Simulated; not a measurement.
# As4Au2Nb2Na4, r2SCAN: a self-consistent calculation at fixed positions

Program: an electronic-structure code (development build), plane waves with its own PAW datasets. The cell is a known structure type with other elements put in, at an estimated volume. It was generated, and needn't be a real material.

## Input

Lengths are in Å, energies in eV and positions fractional. Keys for the starting density, mixing and convergence are left out.

```yaml
crystal:
  lattice:
    - [9.949364, 0.0, 0.0]
    - [0.0, 5.602556, 0.0]
    - [0.0, 0.0, 4.095359]
  atoms:
    - { symbol: As, position: [0.6563, 0.2745, 0.5] }
    - { symbol: As, position: [0.3437, 0.7255, 0.5] }
    - { symbol: As, position: [0.1563, 0.2255, 0.0] }
    - { symbol: As, position: [0.8437, 0.7745, 0.0] }
    - { symbol: Au, position: [0.5, 0.5, 0.5] }
    - { symbol: Au, position: [0.0, 0.0, 0.0] }
    - { symbol: Nb, position: [0.5, 0.0, 0.0] }
    - { symbol: Nb, position: [0.0, 0.5, 0.5] }
    - { symbol: Na, position: [0.73, 0.4211, 0.0] }
    - { symbol: Na, position: [0.27, 0.5789, 0.0] }
    - { symbol: Na, position: [0.23, 0.0789, 0.5] }
    - { symbol: Na, position: [0.77, 0.9211, 0.5] }
kpoints:
  mp_grid: { grid: [2, 3, 5], shift: [0.5, 0.5, 0.5] }
magnetization:
  spin_polarized: false
scf:
  occupations: { method: fermi_dirac }
  lower_state_search: "off"
hamiltonian:
  pseudopotentials: { kind: paw }
  xc: r2scan
basis:
  ecutwfc: 500
```

## Result

- Free energy: -60851.4828 eV per cell, -5070.9569 eV per atom (its zero depends on the PAW datasets)
- Energy extrapolated to zero smearing: -60851.3670 eV per cell
- Valence electrons: 160
- k-points at the start of the run: 6
- Spin: not polarised

Electrons near each atom are the smooth valence density's integral over a sphere (radii in Å: As 1.40, Au 1.40, Nb 1.40, Na 1.40). The spheres may overlap, only waves up to 11 Å⁻¹ are summed, and the values aren't ionic charges.

| Atom | Electrons |
|---|---|
| As 1 | 15.14 |
| As 2 | 15.14 |
| As 3 | 15.14 |
| As 4 | 15.14 |
| Au 5 | 18.85 |
| Au 6 | 18.85 |
| Nb 7 | 10.86 |
| Nb 8 | 10.86 |
| Na 9 | 8.96 |
| Na 10 | 8.96 |
| Na 11 | 8.96 |
| Na 12 | 8.96 |

Long-wave Fourier components of the smooth valence density, as its integral over the cell times exp(-iG·r), in electrons:

| h k l | d, Å | Re | Im |
|---|---|---|---|
| 2 0 0 | 4.975 | 1.16 | 0.00 |
| 1 1 0 | 4.882 | 19.4 | 0.00 |
| 1 -1 0 | 4.882 | 19.4 | 0.00 |
| 1 0 1 | 3.787 | 33.1 | 0.00 |
| 1 0 -1 | 3.787 | 33.1 | 0.00 |
| 2 1 0 | 3.720 | -45.3 | 0.00 |
| 2 -1 0 | 3.720 | 45.3 | 0.00 |
| 0 1 1 | 3.306 | 22.3 | 0.00 |
| 0 1 -1 | 3.306 | 22.3 | 0.00 |
| 1 1 1 | 3.138 | -21.4 | 0.00 |
| 1 1 -1 | 3.138 | -21.4 | 0.00 |
| 1 -1 1 | 3.138 | 21.4 | 0.00 |
| 1 -1 -1 | 3.138 | 21.4 | 0.00 |
| 3 1 0 | 2.854 | -4.42 | 0.00 |

This state isn't known to be the ground state.
